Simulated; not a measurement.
# Co3TbGa2, PBE +U: a self-consistent calculation at fixed positions

Program: an electronic-structure code (development build), plane waves with its own PAW datasets. The cell is strained, with displaced atoms. It was generated, and needn't be a real material.

## Input

Lengths are in Å, energies in eV and positions fractional. Keys for the starting density, mixing and convergence are left out.

```yaml
crystal:
  lattice:
    - [4.505335, 7.885343, 0.03108]
    - [-4.467325, 7.863398, 0.097462]
    - [-0.030604, 0.034214, 4.166247]
  atoms:
    - { symbol: Co, position: [0.482736, 0.500117, 0.503758], spin: 3.0 }
    - { symbol: Co, position: [0.520423, 0.008546, 0.4386], spin: 3.0 }
    - { symbol: Co, position: [0.998334, 0.499298, 0.490554], spin: 3.0 }
    - { symbol: Tb, position: [0.990553, 0.008622, 0.99375], spin: 6.0 }
    - { symbol: Ga, position: [0.318957, 0.333752, 0.040212] }
    - { symbol: Ga, position: [0.657451, 0.668133, 0.972098] }
kpoints:
  mp_grid: { grid: [3, 3, 4], shift: [0.5, 0.5, 0.0] }
magnetization:
  spin_polarized: true
scf:
  occupations: { method: fermi_dirac }
hamiltonian:
  pseudopotentials: { kind: paw }
  xc: pbe
  hubbard:
    projectors: atomic
    sites:
      - { species: Co, l: d, u_eff: 5.29 }
      - { species: Tb, l: f, u_eff: 4.47 }
basis:
  ecutwfc: 420
```

## Result

- Free energy: -32873.1717 eV per cell, -5478.8619 eV per atom (its zero depends on the PAW datasets)
- Energy extrapolated to zero smearing: -32873.1056 eV per cell
- Valence electrons: 96
- k-points at the start of the run: 19
- Spin: collinear
- Total spin moment of the cell: about 11.6 μB

Electrons near each atom are the smooth valence density's integral over a sphere (radii in Å: Co 1.39, Tb 1.40, Ga 1.40). The spheres may overlap, only waves up to 11 Å⁻¹ are summed, and the values aren't ionic charges. The spin moments are the program's own, from other spheres that don't overlap.

| Atom | Electrons | Spin moment, μB |
|---|---|---|
| Co 1 | 15.81 | 2.07 |
| Co 2 | 15.83 | 2.04 |
| Co 3 | 15.82 | 2.06 |
| Tb 4 | 16.72 | 5.14 |
| Ga 5 | 11.51 | -0.01 |
| Ga 6 | 11.46 | -0.02 |

Long-wave Fourier components of the smooth valence density, as its integral over the cell times exp(-iG·r), in electrons:

| h k l | d, Å | Re | Im |
|---|---|---|---|
| 1 1 0 | 7.873 | -11.4 | 3.68 |
| 1 0 0 | 7.812 | -10.6 | 0.63 |
| 0 1 0 | 7.779 | -11.2 | -1.79 |
| 2 1 0 | 4.541 | 20.9 | -4.01 |
| 1 2 0 | 4.521 | 21.9 | 2.77 |
| 1 -1 0 | 4.486 | 21.2 | 5.98 |
| 0 0 1 | 4.165 | -7.55 | -6.19 |
| 2 2 0 | 3.937 | 45.4 | -2.73 |
| 2 0 0 | 3.906 | 44.4 | -0.20 |
| 0 2 0 | 3.889 | 45.4 | -2.77 |
| 1 1 1 | 3.707 | 20.3 | 3.10 |
| 0 1 1 | 3.704 | 14.4 | -3.57 |
| 1 0 -1 | 3.683 | 19.3 | -4.67 |
| 1 0 1 | 3.668 | 13.2 | 4.54 |

This state isn't known to be the ground state. An open f shell has many self-consistent states, and a run often ends in a higher one.
